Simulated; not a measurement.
# N2BiSbO6, a composed functional: a self-consistent calculation at fixed positions

Program: an electronic-structure code (development build), plane waves with its own PAW datasets. The cell is a known structure type with other elements put in, then strained and with its atoms displaced. It was generated, and needn't be a real material.

## Input

Lengths are in Å, energies in eV and positions fractional. Keys for the starting density, mixing and convergence are left out.

```yaml
crystal:
  lattice:
    - [2.603324, 1.641475, 4.232982]
    - [-2.620739, 1.666692, 4.234737]
    - [0.013131, -2.93325, 4.100807]
  atoms:
    - { symbol: "N", position: [0.24619, 0.288225, 0.277212] }
    - { symbol: "N", position: [0.761023, 0.763555, 0.767757] }
    - { symbol: Bi, position: [0.037841, 0.986602, 0.962783] }
    - { symbol: Sb, position: [0.477751, 0.527165, 0.506278] }
    - { symbol: O, position: [0.782965, 0.691432, 0.253924] }
    - { symbol: O, position: [0.274717, 0.797403, 0.673606] }
    - { symbol: O, position: [0.714305, 0.28534, 0.751962] }
    - { symbol: O, position: [0.140823, 0.347195, 0.81681] }
    - { symbol: O, position: [0.685169, 0.268539, 0.335142] }
    - { symbol: O, position: [0.321708, 0.70242, 0.214812] }
kpoints:
  mp_grid: { grid: [3, 3, 3], shift: [0, 0, 0] }
magnetization:
  spin_polarized: false
scf:
  occupations: { method: fermi_dirac, width: 0.0162 }
hamiltonian:
  pseudopotentials: { kind: paw }
  xc:
    exchange: pbe
    correlation: pbe
    exx: { coeff: 0.161, omega: 0.23 }
basis:
  ecutwfc: 420
```

## Result

The hybrid ran on the mesh above. Its free energy and density were then corrected to a 4×4×4 mesh, by adding the change that a PBE run showed between the two meshes.

- Free energy: -23021.1056 eV per cell, -2302.1106 eV per atom (its zero depends on the PAW datasets)
- Valence electrons: 76
- k-points at the start of the run: 14
- Spin: not polarised

Electrons near each atom are the smooth valence density's integral over a sphere (radii in Å: N 1.02, Bi 1.40, Sb 1.40, O 0.95). The spheres may overlap, only waves up to 11 Å⁻¹ are summed, and the values aren't ionic charges.

| Atom | Electrons |
|---|---|
| N 1 | 4.04 |
| N 2 | 4.06 |
| Bi 3 | 13.91 |
| Sb 4 | 17.49 |
| O 5 | 5.76 |
| O 6 | 6.32 |
| O 7 | 5.93 |
| O 8 | 5.72 |
| O 9 | 6.02 |
| O 10 | 6.02 |

Long-wave Fourier components of the smooth valence density, as its integral over the cell times exp(-iG·r), in electrons:

| h k l | d, Å | Re | Im |
|---|---|---|---|
| 0 1 0 | 4.324 | -7.79 | 3.07 |
| 1 0 0 | 4.292 | -2.44 | -2.77 |
| 0 0 1 | 4.224 | -3.05 | 2.74 |
| 1 1 1 | 4.184 | -3.63 | 1.92 |
| 1 1 0 | 3.808 | 22.0 | -3.09 |
| 1 0 1 | 3.637 | 21.4 | 3.34 |
| 0 1 1 | 3.619 | 18.9 | 3.77 |
| 0 1 -1 | 2.648 | 10.8 | -3.68 |
| 1 0 -1 | 2.626 | 14.6 | -6.33 |
| 1 2 1 | 2.621 | 13.0 | 1.11 |
| 2 1 1 | 2.613 | 11.9 | -2.63 |
| 1 -1 0 | 2.612 | 9.40 | 1.15 |
| 1 1 2 | 2.521 | 10.7 | -3.62 |
| 1 2 0 | 2.291 | 4.73 | 0.24 |

This state isn't known to be the ground state.
